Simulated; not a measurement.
# Rh3Zr, a composed functional: a self-consistent calculation at fixed positions

Program: an electronic-structure code (development build), plane waves with its own PAW datasets. The cell matches entry 1538605 of the Crystallography Open Database, at 1.009 times its volume per atom.

## Input

Lengths are in Å, energies in eV and positions fractional. Keys for the starting density, mixing and convergence are left out.

```yaml
crystal:
  lattice:
    - [3.89844504, 0.0, 0.0]
    - [0.0, 3.89844504, 0.0]
    - [0.0, 0.0, 3.89844504]
  atoms:
    - { symbol: Rh, position: [0.0, 0.5, 0.5] }
    - { symbol: Rh, position: [0.5, 0.0, 0.5] }
    - { symbol: Rh, position: [0.5, 0.5, 0.0] }
    - { symbol: Zr, position: [0.0, 0.0, 0.0] }
kpoints:
  mp_grid: { grid: [5, 5, 5], shift: [0.5, 0.5, 0.5] }
magnetization:
  spin_polarized: false
scf:
  occupations: { method: fermi_dirac }
  lower_state_search: "off"
hamiltonian:
  pseudopotentials: { kind: paw }
  xc: { exchange: b88, correlation: lda }
basis:
  ecutwfc: 420
```

## Result

- Free energy: -23655.9087 eV per cell, -5913.9772 eV per atom (its zero depends on the PAW datasets)
- Energy extrapolated to zero smearing: -23655.8503 eV per cell
- Valence electrons: 63
- k-points at the start of the run: 10
- Spin: not polarised

Electrons near each atom are the smooth valence density's integral over a sphere (radii in Å: Rh 1.40, Zr 1.40). The spheres may overlap, only waves up to 11 Å⁻¹ are summed, and the values aren't ionic charges.

| Atom | Electrons |
|---|---|
| Rh 1 | 16.52 |
| Rh 2 | 16.52 |
| Rh 3 | 16.52 |
| Zr 4 | 10.34 |

Long-wave Fourier components of the smooth valence density, as its integral over the cell times exp(-iG·r), in electrons:

| h k l | d, Å | Re | Im |
|---|---|---|---|
| 0 0 1 | 3.898 | -5.16 | 0.00 |
| 0 1 0 | 3.898 | -5.16 | 0.00 |
| 1 0 0 | 3.898 | -5.16 | 0.00 |
| 0 1 1 | 2.757 | -4.63 | 0.00 |
| 0 1 -1 | 2.757 | -4.63 | 0.00 |
| 1 0 1 | 2.757 | -4.63 | 0.00 |
| 1 0 -1 | 2.757 | -4.63 | 0.00 |
| 1 1 0 | 2.757 | -4.63 | 0.00 |
| 1 -1 0 | 2.757 | -4.63 | 0.00 |
| 1 1 1 | 2.251 | 27.7 | 0.00 |
| 1 1 -1 | 2.251 | 27.7 | 0.00 |
| 1 -1 1 | 2.251 | 27.7 | 0.00 |
| 1 -1 -1 | 2.251 | 27.7 | 0.00 |
| 0 0 2 | 1.949 | 22.3 | 0.00 |

This state isn't known to be the ground state.
